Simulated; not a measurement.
# YSn3, PBE: a self-consistent calculation at fixed positions

Program: an electronic-structure code (development build), plane waves with its own PAW datasets. The cell is a crystal's, with a point defect. It was generated, and needn't be a real material.

## Input

Lengths are in Å, energies in eV and positions fractional. Keys for the starting density, mixing and convergence are left out.

```yaml
crystal:
  lattice:
    - [4.642865, -0.021231, -0.011712]
    - [-0.021231, 4.629039, -0.008251]
    - [-0.011712, -0.008251, 4.662703]
  atoms:
    - { symbol: "Y", position: [0.969199, 0.532264, 0.497193] }
    - { symbol: Sn, position: [0.503398, 0.028141, 0.494351] }
    - { symbol: Sn, position: [0.520118, 0.419398, 0.964259] }
    - { symbol: Sn, position: [0.990425, 0.00519, 0.959901] }
kpoints:
  mp_grid: { grid: [4, 4, 4], shift: [0.5, 0.5, 0.5] }
magnetization:
  spin_polarized: false
scf:
  occupations: { method: fermi_dirac }
  lower_state_search: "off"
hamiltonian:
  pseudopotentials: { kind: paw }
  xc: pbe
basis:
  ecutwfc: 420
```

## Result

- Free energy: -21922.4868 eV per cell, -5480.6217 eV per atom (its zero depends on the PAW datasets)
- Energy extrapolated to zero smearing: -21922.4454 eV per cell
- Valence electrons: 53
- k-points at the start of the run: 32
- Spin: not polarised

Electrons near each atom are the smooth valence density's integral over a sphere (radii in Å: Y 1.40, Sn 1.40). The spheres may overlap, only waves up to 11 Å⁻¹ are summed, and the values aren't ionic charges.

| Atom | Electrons |
|---|---|
| Y 1 | 8.90 |
| Sn 2 | 12.33 |
| Sn 3 | 12.34 |
| Sn 4 | 12.31 |

Long-wave Fourier components of the smooth valence density, as its integral over the cell times exp(-iG·r), in electrons:

| h k l | d, Å | Re | Im |
|---|---|---|---|
| 0 0 1 | 4.663 | 2.56 | 4.62 |
| 1 0 0 | 4.643 | -3.25 | 3.75 |
| 0 1 0 | 4.629 | 4.52 | -5.91 |
| 1 0 -1 | 3.298 | 3.53 | -0.23 |
| 1 -1 0 | 3.293 | 1.89 | -8.00 |
| 0 1 -1 | 3.291 | -3.03 | -4.29 |
| 1 0 1 | 3.282 | 2.81 | 0.76 |
| 0 1 1 | 3.279 | -1.07 | -3.80 |
| 1 1 0 | 3.263 | 2.64 | 5.22 |
| 1 -1 -1 | 2.691 | 23.6 | -4.13 |
| 1 -1 1 | 2.689 | 25.1 | 2.80 |
| 1 1 -1 | 2.681 | 26.0 | -2.30 |
| 1 1 1 | 2.666 | 24.7 | 5.00 |
| 0 0 2 | 2.331 | 21.2 | 6.35 |

This state isn't known to be the ground state.
